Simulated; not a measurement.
# Br2Zr2, r2SCAN: a self-consistent calculation at fixed positions

Program: an electronic-structure code (development build), plane waves with its own PAW datasets. The cell is a known structure type with other elements put in, then strained and with its atoms displaced. It was generated, and needn't be a real material.

## Input

Lengths are in Å, energies in eV and positions fractional. Keys for the starting density, mixing and convergence are left out.

```yaml
crystal:
  lattice:
    - [1.770448, 3.074024, -0.048231]
    - [-1.824868, 3.105444, -0.010875]
    - [-0.079211, -2.148753, 9.255907]
  atoms:
    - { symbol: Br, position: [0.354825, 0.407247, 0.115255] }
    - { symbol: Br, position: [0.606609, 0.567728, 0.877561] }
    - { symbol: Zr, position: [0.167253, 0.982301, 0.326483] }
    - { symbol: Zr, position: [0.894726, 0.912965, 0.605979] }
kpoints:
  mp_grid: { grid: [6, 6, 2], shift: [0.5, 0.0, 0.0] }
magnetization:
  spin_polarized: false
scf:
  occupations: { method: fermi_dirac }
  lower_state_search: "off"
hamiltonian:
  pseudopotentials: { kind: paw }
  xc: r2scan
basis:
  ecutwfc: 500
```

## Result

- Free energy: -13978.0448 eV per cell, -3494.5112 eV per atom (its zero depends on the PAW datasets)
- Energy extrapolated to zero smearing: -13978.0100 eV per cell
- Valence electrons: 38
- k-points at the start of the run: 36
- Spin: not polarised

Electrons near each atom are the smooth valence density's integral over a sphere (radii in Å: Br 1.40, Zr 1.40). The spheres may overlap, only waves up to 11 Å⁻¹ are summed, and the values aren't ionic charges.

| Atom | Electrons |
|---|---|
| Br 1 | 6.23 |
| Br 2 | 6.10 |
| Zr 3 | 9.85 |
| Zr 4 | 9.70 |

Long-wave Fourier components of the smooth valence density, as its integral over the cell times exp(-iG·r), in electrons:

| h k l | d, Å | Re | Im |
|---|---|---|---|
| 0 0 1 | 9.233 | -4.35 | -2.72 |
| 0 0 2 | 4.617 | -1.86 | -0.97 |
| 0 1 0 | 3.114 | 5.87 | 3.46 |
| 0 0 3 | 3.078 | 4.35 | 6.02 |
| 1 1 -1 | 3.076 | 1.77 | -0.80 |
| 1 0 0 | 3.055 | 3.48 | -2.05 |
| 0 1 -1 | 3.048 | -7.32 | -0.72 |
| 1 0 -1 | 3.027 | 1.55 | -0.69 |
| 1 1 0 | 3.002 | 7.00 | 1.03 |
| 0 1 1 | 2.862 | -12.4 | -4.97 |
| 1 1 -2 | 2.842 | -14.7 | 2.21 |
| 1 0 1 | 2.788 | -15.5 | -0.91 |
| 1 0 -2 | 2.726 | -4.05 | 5.41 |
| 0 1 -2 | 2.716 | -1.92 | 0.40 |

This state isn't known to be the ground state.
